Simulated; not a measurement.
# Ca2Si3, r2SCAN: a self-consistent calculation at fixed positions

Program: an electronic-structure code (development build), plane waves with its own PAW datasets. The cell is a crystal's, with a point defect. It was generated, and needn't be a real material.

## Input

Lengths are in Å, energies in eV and positions fractional. Keys for the starting density, mixing and convergence are left out.

```yaml
crystal:
  lattice:
    - [5.693692, 3.244037, -0.014886]
    - [-1.943559, 3.323124, -0.015424]
    - [0.000363, -0.023846, 5.108591]
  atoms:
    - { symbol: Ca, position: [0.006155, 0.992885, 0.000437] }
    - { symbol: Ca, position: [0.502052, 0.496823, 0.999996] }
    - { symbol: Si, position: [0.177809, 0.501429, 0.399155] }
    - { symbol: Si, position: [0.331863, 0.996599, 0.601189] }
    - { symbol: Si, position: [0.829477, 0.497109, 0.601167] }
kpoints:
  mp_grid: { grid: [3, 5, 4], shift: [0.5, 0.0, 0.0] }
magnetization:
  spin_polarized: false
scf:
  occupations: { method: fermi_dirac }
  lower_state_search: "off"
hamiltonian:
  pseudopotentials: { kind: paw }
  xc: r2scan
basis:
  ecutwfc: 500
```

## Result

- Free energy: -5560.8229 eV per cell, -1112.1646 eV per atom (its zero depends on the PAW datasets)
- Energy extrapolated to zero smearing: -5560.7906 eV per cell
- Valence electrons: 32
- k-points at the start of the run: 31
- Spin: not polarised

Electrons near each atom are the smooth valence density's integral over a sphere (radii in Å: Ca 1.40, Si 1.40). The spheres may overlap, only waves up to 11 Å⁻¹ are summed, and the values aren't ionic charges.

| Atom | Electrons |
|---|---|
| Ca 1 | 8.44 |
| Ca 2 | 8.41 |
| Si 3 | 3.40 |
| Si 4 | 3.26 |
| Si 5 | 3.01 |

Long-wave Fourier components of the smooth valence density, as its integral over the cell times exp(-iG·r), in electrons:

| h k l | d, Å | Re | Im |
|---|---|---|---|
| 1 0 0 | 6.553 | 1.34 | -3.00 |
| 0 0 1 | 5.108 | 9.12 | 1.63 |
| 1 0 -1 | 4.038 | 0.56 | 1.71 |
| 1 0 1 | 4.020 | -1.71 | 0.54 |
| 0 1 0 | 3.849 | -1.93 | 0.18 |
| 1 -1 0 | 3.336 | 9.98 | -1.93 |
| 1 1 0 | 3.303 | 10.1 | -1.16 |
| 2 0 0 | 3.276 | 9.57 | 0.60 |
| 0 1 -1 | 3.086 | 0.81 | -0.71 |
| 0 1 1 | 3.062 | 0.79 | 0.93 |
| 1 -1 1 | 2.799 | 12.8 | -0.47 |
| 1 -1 -1 | 2.787 | 10.0 | 0.13 |
| 1 1 -1 | 2.785 | 9.98 | 0.81 |
| 2 0 -1 | 2.764 | 12.6 | -0.77 |

This state isn't known to be the ground state.
